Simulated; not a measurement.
# BaMg4Si3, r2SCAN: a self-consistent calculation at fixed positions

Program: an electronic-structure code (development build), plane waves with its own PAW datasets. The cell is strained, with displaced atoms. It was generated, and needn't be a real material.

## Input

Lengths are in Å, energies in eV and positions fractional. Keys for the starting density, mixing and convergence are left out.

```yaml
crystal:
  lattice:
    - [4.639218, 0.024116, 0.017405]
    - [0.024116, 4.649609, 0.003847]
    - [0.032515, 0.007186, 8.657025]
  atoms:
    - { symbol: Ba, position: [0.007419, 0.992304, 0.996313] }
    - { symbol: Mg, position: [0.984898, 0.497803, 0.320637] }
    - { symbol: Mg, position: [0.503566, 0.998856, 0.309939] }
    - { symbol: Mg, position: [0.002702, 0.513293, 0.676738] }
    - { symbol: Mg, position: [0.503367, 0.007781, 0.673248] }
    - { symbol: Si, position: [0.987734, 0.996499, 0.498625] }
    - { symbol: Si, position: [0.512173, 0.504334, 0.144943] }
    - { symbol: Si, position: [0.508254, 0.493563, 0.852512] }
kpoints:
  mp_grid: { grid: [4, 4, 2], shift: [0.0, 0.0, 0.5] }
magnetization:
  spin_polarized: false
scf:
  occupations: { method: fermi_dirac }
  lower_state_search: "off"
hamiltonian:
  pseudopotentials: { kind: paw }
  xc: r2scan
basis:
  ecutwfc: 500
```

## Result

- Free energy: -15589.8452 eV per cell, -1948.7306 eV per atom (its zero depends on the PAW datasets)
- Energy extrapolated to zero smearing: -15589.8249 eV per cell
- Valence electrons: 62
- k-points at the start of the run: 16
- Spin: not polarised

Electrons near each atom are the smooth valence density's integral over a sphere (radii in Å: Ba 1.40, Mg 1.40, Si 1.40). The spheres may overlap, only waves up to 11 Å⁻¹ are summed, and the values aren't ionic charges.

| Atom | Electrons |
|---|---|
| Ba 1 | 7.39 |
| Mg 2 | 8.93 |
| Mg 3 | 8.93 |
| Mg 4 | 8.92 |
| Mg 5 | 8.92 |
| Si 6 | 3.30 |
| Si 7 | 3.28 |
| Si 8 | 3.25 |

Long-wave Fourier components of the smooth valence density, as the integral over the cell of the density times exp(-iG·r), in electrons:

| h k l | d, Å | Re | Im |
|---|---|---|---|
| 0 0 1 | 8.657 | -6.71 | -0.27 |
| 0 1 0 | 4.649 | 3.63 | 0.56 |
| 1 0 0 | 4.639 | 3.57 | 1.26 |
| 0 0 2 | 4.328 | -14.1 | -1.00 |
| 1 0 1 | 4.102 | 1.13 | -0.26 |
| 0 1 1 | 4.099 | 0.71 | -0.09 |
| 0 1 -1 | 4.093 | 1.09 | 0.29 |
| 1 0 -1 | 4.076 | -0.60 | -1.07 |
| 1 1 0 | 3.301 | -21.2 | 0.57 |
| 1 -1 0 | 3.267 | -21.4 | -1.55 |
| 1 0 2 | 3.177 | 5.83 | 0.34 |
| 0 1 2 | 3.171 | 5.76 | -0.57 |
| 0 1 -2 | 3.166 | 5.09 | 0.74 |
| 1 0 -2 | 3.153 | 6.86 | -1.73 |

This state isn't known to be the ground state.
